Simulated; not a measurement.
# Sc2Au2Ge2, r2SCAN: a self-consistent calculation at fixed positions

Program: an electronic-structure code (development build), plane waves with its own PAW datasets. The cell is a known structure type with other elements put in, then strained and with its atoms displaced. It was generated, and needn't be a real material.

## Input

Lengths are in Å, energies in eV and positions fractional. Keys for the starting density, mixing and convergence are left out.

```yaml
crystal:
  lattice:
    - [4.12612, 0.053144, -0.015621]
    - [-2.017036, 3.666282, 0.014595]
    - [-0.028569, 0.014328, 7.946156]
  atoms:
    - { symbol: Sc, position: [0.971016, 0.00123, 0.008762] }
    - { symbol: Sc, position: [0.001988, 0.995545, 0.502188] }
    - { symbol: Au, position: [0.337111, 0.665521, 0.245956] }
    - { symbol: Au, position: [0.678995, 0.346228, 0.735576] }
    - { symbol: Ge, position: [0.35278, 0.688133, 0.775567] }
    - { symbol: Ge, position: [0.61759, 0.294308, 0.283261] }
kpoints:
  mp_grid: { grid: [5, 5, 3], shift: [0.0, 0.5, 0.5] }
magnetization:
  spin_polarized: false
scf:
  occupations: { method: fermi_dirac }
  lower_state_search: "off"
hamiltonian:
  pseudopotentials: { kind: paw }
  xc: r2scan
basis:
  ecutwfc: 500
```

## Result

- Free energy: -39217.6184 eV per cell, -6536.2697 eV per atom (its zero depends on the PAW datasets)
- Energy extrapolated to zero smearing: -39217.5744 eV per cell
- Valence electrons: 88
- k-points at the start of the run: 38
- Spin: not polarised

Electrons near each atom are the smooth valence density's integral over a sphere (radii in Å: Sc 1.40, Au 1.40, Ge 1.40). The spheres may overlap, only waves up to 11 Å⁻¹ are summed, and the values aren't ionic charges.

| Atom | Electrons |
|---|---|
| Sc 1 | 9.29 |
| Sc 2 | 9.32 |
| Au 3 | 18.16 |
| Au 4 | 18.14 |
| Ge 5 | 13.28 |
| Ge 6 | 13.37 |

Long-wave Fourier components of the smooth valence density, as the integral over the cell of the density times exp(-iG·r), in electrons:

| h k l | d, Å | Re | Im |
|---|---|---|---|
| 0 0 1 | 7.946 | -1.79 | -0.35 |
| 0 0 2 | 3.973 | -33.7 | 3.68 |
| 0 1 0 | 3.692 | -7.21 | 0.30 |
| 1 0 0 | 3.641 | -13.0 | 0.54 |
| 1 -1 0 | 3.563 | -9.06 | 0.86 |
| 0 1 1 | 3.353 | 2.88 | 2.50 |
| 0 1 -1 | 3.343 | -1.99 | 6.78 |
| 1 0 -1 | 3.316 | 8.18 | -4.98 |
| 1 0 1 | 3.304 | -6.60 | -0.57 |
| 1 -1 -1 | 3.261 | -4.09 | 7.40 |
| 1 -1 1 | 3.241 | 4.81 | 4.87 |
| 0 1 2 | 2.710 | 27.9 | -1.97 |
| 0 1 -2 | 2.699 | 28.3 | 1.11 |
| 1 0 -2 | 2.691 | 31.2 | 6.00 |

This state isn't known to be the ground state.
